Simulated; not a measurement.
# SbBr6Rb2, revPBE with spin-orbit coupling: a self-consistent calculation at fixed positions

Program: an electronic-structure code (development build), plane waves with its own PAW datasets. The cell is a known structure type with other elements put in, then strained and with its atoms displaced. It was generated, and needn't be a real material.

## Input

Lengths are in Å, energies in eV and positions fractional. Keys for the starting density, mixing and convergence are left out.

```yaml
crystal:
  lattice:
    - [0.075468, 5.183266, 5.4003]
    - [5.462576, 0.007782, 5.467986]
    - [5.46274, 5.251116, 0.007618]
  atoms:
    - { symbol: Sb, position: [0.018676, 0.010553, 0.988402] }
    - { symbol: Br, position: [0.74382, 0.270233, 0.236863] }
    - { symbol: Br, position: [0.201908, 0.788958, 0.237927] }
    - { symbol: Br, position: [0.240146, 0.766308, 0.759227] }
    - { symbol: Br, position: [0.764032, 0.220049, 0.792875] }
    - { symbol: Br, position: [0.262687, 0.240066, 0.734822] }
    - { symbol: Br, position: [0.732714, 0.777505, 0.261963] }
    - { symbol: Rb, position: [0.268784, 0.23279, 0.260248] }
    - { symbol: Rb, position: [0.728111, 0.765651, 0.740547] }
kpoints:
  mp_grid: { grid: [3, 3, 3], shift: [0.0, 0.5, 0.5] }
magnetization:
  noncollinear: true
  spin_orbit: true
scf:
  occupations: { method: gaussian, width: 0.0817 }
hamiltonian:
  pseudopotentials: { kind: paw_fr }
  xc: revpbe
basis:
  ecutwfc: 420
```

## Result

- Free energy: -29774.4318 eV per cell, -3308.2702 eV per atom (its zero depends on the PAW datasets)
- Energy extrapolated to zero smearing: -29774.4210 eV per cell
- Valence electrons: 75
- k-points at the start of the run: 14
- Spin: spinor wavefunctions, with every site's spin moment under 0.01 μB

Electrons near each atom are the smooth valence density's integral over a sphere (radii in Å: Sb 1.40, Br 1.40, Rb 1.40). The spheres may overlap, only waves up to 11 Å⁻¹ are summed, and the values aren't ionic charges.

| Atom | Electrons |
|---|---|
| Sb 1 | 13.35 |
| Br 2 | 6.09 |
| Br 3 | 6.30 |
| Br 4 | 6.13 |
| Br 5 | 6.24 |
| Br 6 | 6.13 |
| Br 7 | 6.09 |
| Rb 8 | 7.45 |
| Rb 9 | 7.45 |

Long-wave Fourier components of the smooth valence density, as its integral over the cell times exp(-iG·r), in electrons:

| h k l | d, Å | Re | Im |
|---|---|---|---|
| 1 1 1 | 6.215 | 17.4 | -1.41 |
| 0 0 1 | 6.207 | 13.6 | 0.62 |
| 0 1 0 | 6.203 | 17.9 | -0.97 |
| 1 0 0 | 6.100 | 12.0 | -1.07 |
| 1 1 0 | 5.430 | 9.20 | -1.87 |
| 0 1 1 | 5.424 | 9.22 | -0.67 |
| 1 0 1 | 5.213 | 10.4 | 0.20 |
| 1 2 1 | 3.865 | 13.0 | 0.05 |
| 1 0 -1 | 3.811 | 12.5 | -0.58 |
| 1 1 2 | 3.786 | 13.0 | 0.73 |
| 0 1 -1 | 3.782 | 13.1 | -2.35 |
| 2 1 1 | 3.739 | 12.7 | -2.64 |
| 1 -1 0 | 3.732 | 13.1 | -2.22 |
| 1 2 2 | 3.281 | 11.0 | -1.12 |

This state isn't known to be the ground state.
